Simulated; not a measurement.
# Ti2As2Te2, r2SCAN: a self-consistent calculation at fixed positions

Program: an electronic-structure code (development build), plane waves with its own PAW datasets. The cell is strained, with displaced atoms. It was generated, and needn't be a real material.

## Input

Lengths are in Å, energies in eV and positions fractional. Keys for the starting density, mixing and convergence are left out.

```yaml
crystal:
  lattice:
    - [0.043365, 5.243343, 0.003645]
    - [3.520312, 0.029518, -0.052162]
    - [1.875227, 2.631988, -6.262188]
  atoms:
    - { symbol: Ti, position: [0.115246, 0.617413, 0.765382] }
    - { symbol: Ti, position: [0.878349, 0.389374, 0.231943] }
    - { symbol: As, position: [0.254308, 0.995265, 0.002021] }
    - { symbol: As, position: [0.754297, 0.023617, 0.984542] }
    - { symbol: Te, position: [0.281099, 0.285108, 0.420881] }
    - { symbol: Te, position: [0.695009, 0.691219, 0.587935] }
kpoints:
  mp_grid: { grid: [4, 5, 3], shift: [0.0, 0.5, 0.5] }
magnetization:
  spin_polarized: false
scf:
  occupations: { method: fermi_dirac }
  lower_state_search: "off"
hamiltonian:
  pseudopotentials: { kind: paw }
  xc: r2scan
basis:
  ecutwfc: 500
```

## Result

- Free energy: -28731.8257 eV per cell, -4788.6376 eV per atom (its zero depends on the PAW datasets)
- Energy extrapolated to zero smearing: -28731.8022 eV per cell
- Valence electrons: 86
- k-points at the start of the run: 31
- Spin: not polarised

Electrons near each atom are the smooth valence density's integral over a sphere (radii in Å: Ti 1.40, As 1.40, Te 1.40). The spheres may overlap, only waves up to 11 Å⁻¹ are summed, and the values aren't ionic charges.

| Atom | Electrons |
|---|---|
| Ti 1 | 11.08 |
| Ti 2 | 10.97 |
| As 3 | 14.25 |
| As 4 | 14.28 |
| Te 5 | 14.24 |
| Te 6 | 14.23 |

Long-wave Fourier components of the smooth valence density, as its integral over the cell times exp(-iG·r), in electrons:

| h k l | d, Å | Re | Im |
|---|---|---|---|
| 0 0 1 | 6.236 | 5.11 | 1.82 |
| 1 0 0 | 4.836 | 7.46 | -0.24 |
| 1 0 1 | 4.830 | 6.74 | 0.11 |
| 0 1 1 | 3.413 | 5.25 | -0.45 |
| 0 1 0 | 3.361 | 3.51 | -1.45 |
| 1 0 -1 | 3.260 | 6.24 | 1.27 |
| 1 0 2 | 3.255 | 2.89 | -0.16 |
| 0 0 2 | 3.118 | 15.4 | 0.95 |
| 1 1 1 | 2.945 | 4.70 | 2.11 |
| 1 -1 0 | 2.899 | 2.39 | -0.62 |
| 0 1 2 | 2.726 | 38.6 | 0.63 |
| 1 1 2 | 2.688 | -16.6 | -1.45 |
| 1 -1 -1 | 2.655 | -16.3 | -0.42 |
| 0 1 -1 | 2.647 | 37.6 | -0.81 |

This state isn't known to be the ground state.
